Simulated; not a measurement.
# Pb2Pd2O4, LDA +U with spin-orbit coupling: a self-consistent calculation at fixed positions

Program: an electronic-structure code (development build), plane waves with its own PAW datasets. The cell matches entry 2002191 of the Crystallography Open Database, at 0.995 times its volume per atom.

## Input

Lengths are in Å, energies in eV and positions fractional. Keys for the starting density, mixing and convergence are left out.

```yaml
crystal:
  lattice:
    - [0.0, 0.0, 4.651719]
    - [0.0, -5.453292, 0.0]
    - [4.721594, 2.726646, -2.325859]
  atoms:
    - { symbol: Pb, position: [0.7747, 0.75, 0.0] }
    - { symbol: Pb, position: [0.2253, 0.25, 0.0] }
    - { symbol: Pd, position: [0.5, 0.0, 0.5], spin: 1, spin_axis: [0.79653, 0.45998, -0.39237] }
    - { symbol: Pd, position: [0.0, 0.5, 0.5], spin: 1, spin_axis: [0.79653, 0.45998, -0.39237] }
    - { symbol: O, position: [0.354, 0.354, 0.708] }
    - { symbol: O, position: [0.646, 0.146, 0.292] }
    - { symbol: O, position: [0.646, 0.646, 0.292] }
    - { symbol: O, position: [0.354, 0.854, 0.708] }
kpoints:
  mp_grid: { grid: [4, 4, 4], shift: [0.0, 0.0, 0.0] }
magnetization:
  noncollinear: true
  spin_orbit: true
scf:
  occupations: { method: fermi_dirac }
hamiltonian:
  pseudopotentials: { kind: paw_fr }
  xc: lda
  hubbard:
    sites: [{ species: Pd, l: d, u_eff: 0.85 }]
    projectors: all-electron-ortho-atomic
basis:
  ecutwfc: 420
```

## Result

- Free energy: -39188.1007 eV per cell, -4898.5126 eV per atom (its zero depends on the PAW datasets)
- Energy extrapolated to zero smearing: -39188.0933 eV per cell
- Valence electrons: 88
- k-points at the start of the run: 36
- Spin: spinor wavefunctions, with every site's spin moment under 0.01 μB

Electrons near each atom are the smooth valence density's integral over a sphere (radii in Å: Pb 1.40, Pd 1.40, O 0.95). The spheres may overlap, only waves up to 11 Å⁻¹ are summed, and the values aren't ionic charges.

| Atom | Electrons |
|---|---|
| Pb 1 | 12.04 |
| Pb 2 | 12.04 |
| Pd 3 | 17.52 |
| Pd 4 | 17.52 |
| O 5 | 5.61 |
| O 6 | 5.61 |
| O 7 | 5.61 |
| O 8 | 5.61 |

Eigenvalues of the Hubbard occupation matrices (spin and orbital together):

- Pd 3 4d: 0.52 0.52 0.92 0.92 0.98 0.98 0.98 0.98 0.99 0.99
- Pd 4 4d: 0.52 0.52 0.92 0.92 0.98 0.98 0.98 0.98 0.99 0.99

Long-wave Fourier components of the smooth valence density, as the integral over the cell of the density times exp(-iG·r), in electrons:

| h k l | d, Å | Re | Im |
|---|---|---|---|
| 0 0 1 | 4.722 | -14.3 | 0.00 |
| 1 0 0 | 4.173 | -9.34 | 0.00 |
| 1 0 -1 | 4.173 | -9.34 | 0.00 |
| 1 1 -1 | 3.539 | 8.74 | 0.00 |
| 1 -1 0 | 3.539 | -8.74 | 0.00 |
| 1 1 0 | 2.832 | -35.9 | 0.00 |
| 1 -1 1 | 2.832 | 35.9 | 0.00 |
| 1 1 -2 | 2.832 | -35.9 | 0.00 |
| 1 -1 -1 | 2.832 | 35.9 | 0.00 |
| 0 2 -1 | 2.727 | -18.4 | 0.00 |
| 1 0 1 | 2.607 | 16.5 | 0.00 |
| 1 0 -2 | 2.607 | 16.5 | 0.00 |
| 0 2 0 | 2.361 | 3.56 | 0.00 |
| 0 2 -2 | 2.361 | 3.56 | 0.00 |

This state isn't known to be the ground state.
